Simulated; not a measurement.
# ScCo3B2, PBE: a self-consistent calculation at fixed positions

Program: an electronic-structure code (development build), plane waves with its own PAW datasets. The cell matches entry 1510621 of the Crystallography Open Database, at 0.971 times its volume per atom.

## Input

Lengths are in Å, energies in eV and positions fractional. Keys for the starting density, mixing and convergence are left out.

```yaml
crystal:
  lattice:
    - [4.841657, 0.0, 0.0]
    - [-2.420828, 4.192999, 0.0]
    - [0.0, 0.0, 2.948172]
  atoms:
    - { symbol: Sc, position: [0.0, 0.0, 0.0] }
    - { symbol: Co, position: [0.5, 0.0, 0.5] }
    - { symbol: Co, position: [0.5, 0.5, 0.5] }
    - { symbol: Co, position: [0.0, 0.5, 0.5] }
    - { symbol: B, position: [0.3333, 0.6667, 0.0] }
    - { symbol: B, position: [0.6666, 0.3333, 0.0] }
kpoints:
  mp_grid: { grid: [4, 4, 6], shift: [0.0, 0.0, 0.0] }
magnetization:
  spin_polarized: false
scf:
  occupations: { method: fermi_dirac }
  lower_state_search: "off"
hamiltonian:
  pseudopotentials: { kind: paw }
  xc: pbe
basis:
  ecutwfc: 420
```

## Result

- Free energy: -17829.4340 eV per cell, -2971.5723 eV per atom (its zero depends on the PAW datasets)
- Energy extrapolated to zero smearing: -17829.3809 eV per cell
- Valence electrons: 68
- k-points at the start of the run: 28
- Spin: not polarised

Electrons near each atom are the smooth valence density's integral over a sphere (radii in Å: Sc 1.40, Co 1.39, B 1.15). The spheres may overlap, only waves up to 11 Å⁻¹ are summed, and the values aren't ionic charges.

| Atom | Electrons |
|---|---|
| Sc 1 | 9.73 |
| Co 2 | 17.56 |
| Co 3 | 17.56 |
| Co 4 | 17.56 |
| B 5 | 3.25 |
| B 6 | 3.25 |

Long-wave Fourier components of the smooth valence density, as its integral over the cell times exp(-iG·r), in electrons:

| h k l | d, Å | Re | Im |
|---|---|---|---|
| 0 1 0 | 4.193 | -8.44 | 0.00 |
| 1 0 0 | 4.193 | -8.44 | 0.00 |
| 1 -1 0 | 4.193 | -8.44 | 0.00 |
| 0 0 1 | 2.948 | -28.6 | 0.00 |
| 1 1 0 | 2.421 | -4.24 | 0.00 |
| 1 -2 0 | 2.421 | -4.24 | 0.00 |
| 2 -1 0 | 2.421 | -4.24 | 0.00 |
| 0 1 1 | 2.412 | 15.3 | 0.00 |
| 0 1 -1 | 2.412 | 15.3 | 0.00 |
| 1 0 1 | 2.412 | 15.3 | 0.00 |
| 1 0 -1 | 2.412 | 15.3 | 0.00 |
| 1 -1 1 | 2.412 | 15.3 | 0.00 |
| 1 -1 -1 | 2.412 | 15.3 | 0.00 |
| 0 2 0 | 2.096 | 33.4 | 0.00 |

This state isn't known to be the ground state.
